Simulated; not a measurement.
# B2Na6Se6, r2SCAN: a self-consistent calculation at fixed positions

Program: an electronic-structure code (development build), plane waves with its own PAW datasets. The cell is a known structure type with other elements put in, at an estimated volume. It was generated, and needn't be a real material.

## Input

Lengths are in Å, energies in eV and positions fractional. Keys for the starting density, mixing and convergence are left out.

```yaml
crystal:
  lattice:
    - [0.0, 6.981706, 0.0]
    - [6.209045, -3.490853, 0.0]
    - [-2.050111, 3.490853, -7.762873]
  atoms:
    - { symbol: B, position: [0.9217, 0.75, 0.75] }
    - { symbol: B, position: [0.0783, 0.25, 0.25] }
    - { symbol: Na, position: [0.61623, 0.30978, 0.5043] }
    - { symbol: Na, position: [0.81075, 0.19022, 0.9957] }
    - { symbol: Na, position: [0.38377, 0.69022, 0.4957] }
    - { symbol: Na, position: [0.18925, 0.80978, 0.0043] }
    - { symbol: Se, position: [0.64347, 0.75, 0.75] }
    - { symbol: Se, position: [0.35653, 0.25, 0.25] }
    - { symbol: Na, position: [0.5, 0.5, 0.0] }
    - { symbol: Na, position: [0.0, 0.0, 0.5] }
    - { symbol: Se, position: [0.1934, 0.01779, 0.74679] }
    - { symbol: Se, position: [0.9224, 0.48221, 0.75321] }
    - { symbol: Se, position: [0.8066, 0.98221, 0.25321] }
    - { symbol: Se, position: [0.0776, 0.51779, 0.24679] }
kpoints:
  mp_grid: { grid: [3, 3, 3], shift: [0.0, 0.5, 0.5] }
magnetization:
  spin_polarized: false
scf:
  occupations: { method: fermi_dirac }
  lower_state_search: "off"
hamiltonian:
  pseudopotentials: { kind: paw }
  xc: r2scan
basis:
  ecutwfc: 500
```

## Result

- Free energy: -42126.9134 eV per cell, -3009.0652 eV per atom (its zero depends on the PAW datasets)
- Energy extrapolated to zero smearing: -42126.9134 eV per cell
- Valence electrons: 156
- k-points at the start of the run: 10
- Spin: not polarised

Electrons near each atom are the smooth valence density's integral over a sphere (radii in Å: B 1.15, Na 1.40, Se 1.40). The spheres may overlap, only waves up to 11 Å⁻¹ are summed, and the values aren't ionic charges.

| Atom | Electrons |
|---|---|
| B 1 | 3.10 |
| B 2 | 3.10 |
| Na 3 | 8.21 |
| Na 4 | 8.21 |
| Na 5 | 8.21 |
| Na 6 | 8.21 |
| Se 7 | 15.27 |
| Se 8 | 15.27 |
| Na 9 | 8.24 |
| Na 10 | 8.24 |
| Se 11 | 15.26 |
| Se 12 | 15.26 |
| Se 13 | 15.26 |
| Se 14 | 15.26 |

Long-wave Fourier components of the smooth valence density, as its integral over the cell times exp(-iG·r), in electrons:

| h k l | d, Å | Re | Im |
|---|---|---|---|
| 1 0 0 | 5.886 | 15.8 | 0.00 |
| 1 -1 1 | 5.886 | 15.8 | 0.00 |
| 0 1 -1 | 5.473 | 20.4 | 0.00 |
| 1 0 1 | 5.396 | -9.55 | 0.00 |
| 1 -1 0 | 5.396 | 9.55 | 0.00 |
| 0 1 1 | 4.252 | -28.5 | 0.00 |
| 1 0 -1 | 4.204 | 12.6 | 0.00 |
| 1 -1 2 | 4.204 | -12.6 | 0.00 |
| 0 0 2 | 3.881 | -35.8 | 0.00 |
| 1 0 2 | 3.701 | -24.9 | 0.00 |
| 1 -1 -1 | 3.701 | -24.9 | 0.00 |
| 1 1 0 | 3.561 | 6.32 | 0.00 |
| 1 -2 1 | 3.561 | -6.32 | 0.00 |
| 2 -1 1 | 3.491 | -7.27 | 0.00 |

This state isn't known to be the ground state.
